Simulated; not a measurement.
# Zr4As4, PBE: a self-consistent calculation at fixed positions

Program: an electronic-structure code (development build), plane waves with its own PAW datasets. The cell is a known structure type with other elements put in, at an estimated volume, with no exact symmetry. It was generated, and needn't be a real material.

## Input

Lengths are in Å, energies in eV and positions fractional. Keys for the starting density, mixing and convergence are left out.

```yaml
crystal:
  lattice:
    - [1.92138703, 3.48341985, 0.01987546]
    - [-1.9257702, 3.48595032, -0.03066496]
    - [0.17095286, -0.02106865, 13.29211384]
  atoms:
    - { symbol: Zr, position: [0.33762, 0.335314, 0.116619] }
    - { symbol: Zr, position: [0.658265, 0.665252, 0.614932] }
    - { symbol: Zr, position: [0.350348, 0.309747, 0.386346] }
    - { symbol: Zr, position: [0.659018, 0.66456, 0.882482] }
    - { symbol: As, position: [0.992402, 0.006233, 0.999255] }
    - { symbol: As, position: [0.987447, 0.002909, 0.494977] }
    - { symbol: As, position: [0.667748, 0.672172, 0.247724] }
    - { symbol: As, position: [0.335784, 0.342718, 0.752514] }
kpoints:
  mp_grid: { grid: [5, 5, 2], shift: [0.0, 0.0, 0.0] }
magnetization:
  spin_polarized: false
scf:
  occupations: { method: gaussian, width: 0.0108 }
  lower_state_search: "off"
hamiltonian:
  pseudopotentials: { kind: paw }
  xc: pbe
basis:
  ecutwfc: 420
```

## Result

- Free energy: -36168.6346 eV per cell, -4521.0793 eV per atom (its zero depends on the PAW datasets)
- Energy extrapolated to zero smearing: -36168.6346 eV per cell
- Valence electrons: 108
- k-points at the start of the run: 26
- Spin: not polarised

Electrons near each atom are the smooth valence density's integral over a sphere (radii in Å: Zr 1.40, As 1.40). The spheres may overlap, only waves up to 11 Å⁻¹ are summed, and the values aren't ionic charges.

| Atom | Electrons |
|---|---|
| Zr 1 | 9.92 |
| Zr 2 | 9.88 |
| Zr 3 | 9.96 |
| Zr 4 | 9.93 |
| As 5 | 14.35 |
| As 6 | 14.39 |
| As 7 | 14.14 |
| As 8 | 14.15 |

Long-wave Fourier components of the smooth valence density, as its integral over the cell times exp(-iG·r), in electrons:

| h k l | d, Å | Re | Im |
|---|---|---|---|
| 0 0 1 | 13.289 | 0.18 | -0.28 |
| 0 0 2 | 6.644 | 4.66 | 1.02 |
| 0 0 3 | 4.430 | -1.79 | -1.19 |
| 1 1 0 | 3.485 | -1.60 | 0.98 |
| 1 1 -1 | 3.373 | 3.62 | -1.63 |
| 0 1 0 | 3.369 | -1.94 | -0.58 |
| 1 1 1 | 3.368 | -3.03 | 0.91 |
| 1 0 0 | 3.366 | -3.87 | 1.62 |
| 0 0 4 | 3.322 | 17.6 | 1.57 |
| 0 1 -1 | 3.285 | -4.04 | 1.93 |
| 1 0 1 | 3.279 | 4.39 | -0.94 |
| 0 1 1 | 3.247 | 2.48 | -1.65 |
| 1 0 -1 | 3.246 | -3.86 | -0.12 |
| 1 1 -2 | 3.090 | 29.4 | -0.09 |

This state isn't known to be the ground state.
